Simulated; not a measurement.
# In2Sb4S8Br2, r2SCAN: a self-consistent calculation at fixed positions

Program: an electronic-structure code (development build), plane waves with its own PAW datasets. The cell is strained, with displaced atoms. It was generated, and needn't be a real material.

## Input

Lengths are in Å, energies in eV and positions fractional. Keys for the starting density, mixing and convergence are left out.

```yaml
crystal:
  lattice:
    - [0.010184, 3.906854, 0.01615]
    - [10.179657, -1.926859, -0.066399]
    - [-4.390622, 1.899269, -10.305777]
  atoms:
    - { symbol: In, position: [0.36386, 0.111556, 0.444787] }
    - { symbol: In, position: [0.612452, 0.880158, 0.560037] }
    - { symbol: Sb, position: [0.058421, 0.302872, 0.232852] }
    - { symbol: Sb, position: [0.934699, 0.690121, 0.782914] }
    - { symbol: Sb, position: [0.682377, 0.311977, 0.885519] }
    - { symbol: Sb, position: [0.306072, 0.677629, 0.0793] }
    - { symbol: S, position: [0.250927, 0.089904, 0.660366] }
    - { symbol: S, position: [0.804615, 0.928164, 0.371658] }
    - { symbol: S, position: [0.330995, 0.496565, 0.859261] }
    - { symbol: S, position: [0.662535, 0.493905, 0.132746] }
    - { symbol: S, position: [0.105725, 0.174499, 0.973365] }
    - { symbol: S, position: [0.905951, 0.816981, 0.023781] }
    - { symbol: S, position: [0.47741, 0.144011, 0.229342] }
    - { symbol: S, position: [0.548594, 0.871465, 0.789155] }
    - { symbol: Br, position: [0.87614, 0.331591, 0.554204] }
    - { symbol: Br, position: [0.106505, 0.683838, 0.458377] }
kpoints:
  mp_grid: { grid: [5, 2, 2], shift: [0.0, 0.5, 0.0] }
magnetization:
  spin_polarized: false
scf:
  occupations: { method: fermi_dirac }
  lower_state_search: "off"
hamiltonian:
  pseudopotentials: { kind: paw }
  xc: r2scan
basis:
  ecutwfc: 500
```

## Result

- Free energy: -50059.7275 eV per cell, -3128.7330 eV per atom (its zero depends on the PAW datasets)
- Energy extrapolated to zero smearing: -50059.7271 eV per cell
- Valence electrons: 148
- k-points at the start of the run: 10
- Spin: not polarised

Electrons near each atom are the smooth valence density's integral over a sphere (radii in Å: In 1.40, Sb 1.40, S 1.32, Br 1.40). The spheres may overlap, only waves up to 11 Å⁻¹ are summed, and the values aren't ionic charges.

| Atom | Electrons |
|---|---|
| In 1 | 11.38 |
| In 2 | 11.45 |
| Sb 3 | 12.87 |
| Sb 4 | 12.87 |
| Sb 5 | 12.79 |
| Sb 6 | 12.93 |
| S 7 | 5.32 |
| S 8 | 5.40 |
| S 9 | 5.34 |
| S 10 | 5.20 |
| S 11 | 5.15 |
| S 12 | 5.31 |
| S 13 | 5.34 |
| S 14 | 5.21 |
| Br 15 | 6.09 |
| Br 16 | 6.13 |

Long-wave Fourier components of the smooth valence density, as its integral over the cell times exp(-iG·r), in electrons:

| h k l | d, Å | Re | Im |
|---|---|---|---|
| 0 0 1 | 10.339 | 5.74 | 4.03 |
| 0 1 0 | 9.392 | 1.87 | -0.98 |
| 0 1 -1 | 8.865 | -13.3 | 2.67 |
| 0 1 1 | 5.907 | -40.8 | 1.28 |
| 0 1 -2 | 5.519 | -2.80 | 6.56 |
| 0 0 2 | 5.169 | 6.35 | 4.29 |
| 0 2 -1 | 5.079 | -9.00 | -2.02 |
| 0 2 0 | 4.696 | -29.6 | -1.27 |
| 0 2 -2 | 4.432 | 3.89 | -0.34 |
| 0 1 2 | 3.932 | 21.1 | 7.19 |
| 1 0 0 | 3.822 | 1.21 | -0.40 |
| 1 -1 1 | 3.808 | 16.6 | -1.25 |
| 0 2 1 | 3.763 | -17.6 | -3.51 |
| 0 1 -3 | 3.736 | -24.8 | 2.19 |

This state isn't known to be the ground state.
